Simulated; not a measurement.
# RbSbSe2, r2SCAN: a self-consistent calculation at fixed positions

Program: an electronic-structure code (development build), plane waves with its own PAW datasets. The cell is a known structure type with other elements put in, at an estimated volume, with no exact symmetry. It was generated, and needn't be a real material.

## Input

Lengths are in Å, energies in eV and positions fractional. Keys for the starting density, mixing and convergence are left out.

```yaml
crystal:
  lattice:
    - [4.22317522, -0.10708934, -0.02821732]
    - [-2.20432935, 3.73254558, 0.07495494]
    - [-2.19329492, 1.40634851, 7.81210415]
  atoms:
    - { symbol: Rb, position: [0.53791, 0.50695, 0.501642] }
    - { symbol: Sb, position: [0.968518, 0.957552, 0.004109] }
    - { symbol: Se, position: [0.204898, 0.784071, 0.689642] }
    - { symbol: Se, position: [0.822147, 0.332367, 0.250672] }
kpoints:
  mp_grid: { grid: [5, 5, 3], shift: [0.5, 0.0, 0.0] }
magnetization:
  spin_polarized: false
scf:
  occupations: { method: methfessel_paxton, width: 0.0188 }
  lower_state_search: "off"
hamiltonian:
  pseudopotentials: { kind: paw }
  xc: r2scan
basis:
  ecutwfc: 500
```

## Result

- Free energy: -20733.3597 eV per cell, -5183.3399 eV per atom (its zero depends on the PAW datasets)
- Energy extrapolated to zero smearing: -20733.3597 eV per cell
- Valence electrons: 56
- k-points at the start of the run: 38
- Spin: not polarised

Electrons near each atom are the smooth valence density's integral over a sphere (radii in Å: Rb 1.40, Sb 1.40, Se 1.40). The spheres may overlap, only waves up to 11 Å⁻¹ are summed, and the values aren't ionic charges.

| Atom | Electrons |
|---|---|
| Rb 1 | 7.66 |
| Sb 2 | 12.66 |
| Se 3 | 14.96 |
| Se 4 | 14.93 |

Long-wave Fourier components of the smooth valence density, as the integral over the cell of the density times exp(-iG·r), in electrons:

| h k l | d, Å | Re | Im |
|---|---|---|---|
| 0 0 1 | 7.774 | 0.06 | -1.24 |
| 0 0 2 | 3.887 | -5.92 | -9.22 |
| 1 -1 -1 | 3.709 | 4.38 | 0.52 |
| 0 1 0 | 3.611 | 1.06 | 4.12 |
| 1 0 0 | 3.543 | 13.4 | 2.31 |
| 0 1 1 | 3.537 | -7.64 | 6.08 |
| 1 -1 0 | 3.534 | -7.76 | -8.13 |
| 1 0 -1 | 3.419 | -8.18 | 7.25 |
| 1 -1 -2 | 3.188 | 35.9 | -3.05 |
| 0 1 -1 | 3.064 | 31.6 | -9.27 |
| 1 0 1 | 3.060 | 31.5 | 2.45 |
| 0 1 2 | 2.933 | 15.3 | 2.15 |
| 1 -1 1 | 2.880 | 12.0 | 3.79 |
| 1 0 -2 | 2.833 | 4.58 | 2.78 |

This state isn't known to be the ground state.
